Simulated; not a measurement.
# B4O12V4, PBE +U: a self-consistent calculation at fixed positions

Program: an electronic-structure code (development build), plane waves with its own PAW datasets. The cell matches entry 2310095 of the Crystallography Open Database, at 0.964 times its volume per atom.

## Input

Lengths are in Å, energies in eV and positions fractional. Keys for the starting density, mixing and convergence are left out.

```yaml
crystal:
  lattice:
    - [4.5168838, 2.60782133, 9.42951102]
    - [-2.2584419, 1.30391067, 4.71475551]
    - [0.0, -2.60782133, 4.71475551]
  atoms:
    - { symbol: B, position: [0.125, 0.25, 0.25] }
    - { symbol: B, position: [0.625, 0.25, 0.25] }
    - { symbol: B, position: [0.375, 0.75, 0.75] }
    - { symbol: B, position: [0.875, 0.75, 0.75] }
    - { symbol: O, position: [0.475, 0.25, 0.55] }
    - { symbol: O, position: [0.975, 0.25, 0.55] }
    - { symbol: O, position: [0.275, 0.95, 0.25] }
    - { symbol: O, position: [0.775, 0.95, 0.25] }
    - { symbol: O, position: [0.125, 0.55, 0.95] }
    - { symbol: O, position: [0.625, 0.55, 0.95] }
    - { symbol: O, position: [0.025, 0.75, 0.45] }
    - { symbol: O, position: [0.525, 0.75, 0.45] }
    - { symbol: O, position: [0.225, 0.05, 0.75] }
    - { symbol: O, position: [0.725, 0.05, 0.75] }
    - { symbol: O, position: [0.375, 0.45, 0.05] }
    - { symbol: O, position: [0.875, 0.45, 0.05] }
    - { symbol: V, position: [0.0, 0.0, 0.0] }
    - { symbol: V, position: [0.5, 0.0, 0.0] }
    - { symbol: V, position: [0.25, 0.5, 0.5] }
    - { symbol: V, position: [0.75, 0.5, 0.5] }
kpoints:
  mp_grid: { grid: [3, 5, 5], shift: [0.0, 0.0, 0.0] }
magnetization:
  spin_polarized: true
scf:
  occupations: { method: fermi_dirac, width: 0.0282 }
hamiltonian:
  pseudopotentials: { kind: paw }
  xc: pbe
  hubbard:
    projectors: all-electron-ortho-atomic
    sites: [{ species: V, l: d, u_eff: 1.97 }]
basis:
  ecutwfc: 420
```

## Result

- Free energy: -19093.1724 eV per cell, -954.6586 eV per atom (its zero depends on the PAW datasets)
- Energy extrapolated to zero smearing: -19093.1724 eV per cell
- Valence electrons: 136
- k-points at the start of the run: 24
- Spin: collinear
- Total spin moment of the cell: about 8.0 μB

Electrons near each atom are the smooth valence density's integral over a sphere (radii in Å: B 1.15, O 0.95, V 1.40). The spheres may overlap, only waves up to 11 Å⁻¹ are summed, and the values aren't ionic charges. The spin moments are the program's own, from other spheres that don't overlap.

| Atom | Electrons | Spin moment, μB |
|---|---|---|
| B 1 | 5.63 | 0.01 |
| B 2 | 5.63 | 0.01 |
| B 3 | 5.63 | 0.01 |
| B 4 | 5.63 | 0.01 |
| O 5 | 5.99 | -0.01 |
| O 6 | 5.99 | -0.01 |
| O 7 | 5.99 | -0.01 |
| O 8 | 5.99 | -0.01 |
| O 9 | 5.99 | -0.01 |
| O 10 | 5.99 | -0.01 |
| O 11 | 5.99 | -0.01 |
| O 12 | 5.99 | -0.01 |
| O 13 | 5.99 | -0.01 |
| O 14 | 5.99 | -0.01 |
| O 15 | 5.99 | -0.01 |
| O 16 | 5.99 | -0.01 |
| V 17 | 13.00 | 1.54 |
| V 18 | 13.00 | 1.54 |
| V 19 | 13.00 | 1.54 |
| V 20 | 13.00 | 1.54 |

Long-wave Fourier components of the smooth valence density, as its integral over the cell times exp(-iG·r), in electrons:

| h k l | d, Å | Re | Im |
|---|---|---|---|
| 0 1 1 | 3.423 | 22.8 | 0.00 |
| 2 1 0 | 3.423 | 22.8 | 0.00 |
| 2 0 1 | 3.423 | 22.8 | 0.00 |
| 4 1 1 | 2.623 | 40.1 | 0.00 |
| 2 1 2 | 2.623 | 40.1 | 0.00 |
| 2 2 1 | 2.623 | 40.1 | 0.00 |
| 4 2 2 | 2.357 | -20.5 | 0.00 |
| 2 0 -1 | 2.258 | 8.17 | 0.00 |
| 2 -1 0 | 2.258 | 8.17 | 0.00 |
| 0 1 -1 | 2.258 | 8.17 | 0.00 |
| 4 1 0 | 2.037 | 31.4 | 0.00 |
| 4 0 1 | 2.037 | -31.4 | 0.00 |
| 0 1 2 | 2.037 | -31.4 | 0.00 |
| 0 2 1 | 2.037 | 31.4 | 0.00 |

This state isn't known to be the ground state.
